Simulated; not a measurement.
# FeAlCl5, a composed functional: a self-consistent calculation at fixed positions

Program: an electronic-structure code (development build), plane waves with its own PAW datasets. The cell is a known structure type with other elements put in, then strained and with its atoms displaced. It was generated, and needn't be a real material.

## Input

Lengths are in Å, energies in eV and positions fractional. Keys for the starting density, mixing and convergence are left out.

```yaml
crystal:
  lattice:
    - [-0.00338, -0.031248, 4.518842]
    - [4.632696, -3.843587, 2.283135]
    - [4.714312, 3.937285, -2.290194]
  atoms:
    - { symbol: Fe, position: [0.992568, 7.0e-05, 0.016635] }
    - { symbol: Al, position: [0.017727, 0.50069, 0.538013] }
    - { symbol: Cl, position: [0.041436, 0.729054, 0.755763] }
    - { symbol: Cl, position: [0.007624, 0.264469, 0.253414] }
    - { symbol: Cl, position: [0.532474, 0.487415, 0.469675] }
    - { symbol: Cl, position: [0.744827, 0.772432, 0.19046] }
    - { symbol: Cl, position: [0.240487, 0.193894, 0.785215] }
kpoints:
  mp_grid: { grid: [3, 2, 2], shift: [0, 0, 0] }
magnetization:
  spin_polarized: false
scf:
  occupations: { method: fermi_dirac, width: 0.0956 }
hamiltonian:
  pseudopotentials: { kind: paw }
  xc:
    exchange: hjs_pbesol
    correlation: pbesol
    exx: { coeff: 0.324, omega: 0.273 }
basis:
  ecutwfc: 420
```

## Result

The hybrid ran on the mesh above. Its free energy and density were then corrected to a 5×3×3 mesh, by adding the change that a PBEsol run showed between the two meshes.

- Free energy: -10337.7212 eV per cell, -1476.8173 eV per atom (its zero depends on the PAW datasets)
- Valence electrons: 54
- k-points at the start of the run: 8
- Spin: not polarised

Electrons near each atom are the smooth valence density's integral over a sphere (radii in Å: Fe 1.40, Al 1.40, Cl 1.28). The spheres may overlap, only waves up to 11 Å⁻¹ are summed, and the values aren't ionic charges.

| Atom | Electrons |
|---|---|
| Fe 1 | 14.83 |
| Al 2 | 2.72 |
| Cl 3 | 6.34 |
| Cl 4 | 6.29 |
| Cl 5 | 6.37 |
| Cl 6 | 6.21 |
| Cl 7 | 6.29 |

Long-wave Fourier components of the smooth valence density, as its integral over the cell times exp(-iG·r), in electrons:

| h k l | d, Å | Re | Im |
|---|---|---|---|
| 0 0 1 | 6.024 | 10.2 | -2.01 |
| 0 1 0 | 5.907 | 8.14 | -0.22 |
| 0 1 1 | 4.673 | 19.2 | 1.58 |
| 1 0 -1 | 4.070 | 6.05 | 0.31 |
| 1 1 0 | 4.066 | 7.37 | -1.37 |
| 1 1 -1 | 3.927 | 13.3 | 2.24 |
| 1 0 0 | 3.880 | 18.2 | 0.10 |
| 0 1 -1 | 3.874 | 19.3 | 1.28 |
| 1 0 -2 | 3.023 | -2.75 | 6.26 |
| 0 0 2 | 3.012 | 1.82 | -1.85 |
| 1 1 1 | 2.998 | 0.94 | 0.07 |
| 1 2 0 | 2.990 | -2.10 | 0.64 |
| 1 -1 -1 | 2.972 | 2.15 | 4.39 |
| 0 2 0 | 2.953 | 2.33 | -1.07 |

This state isn't known to be the ground state.
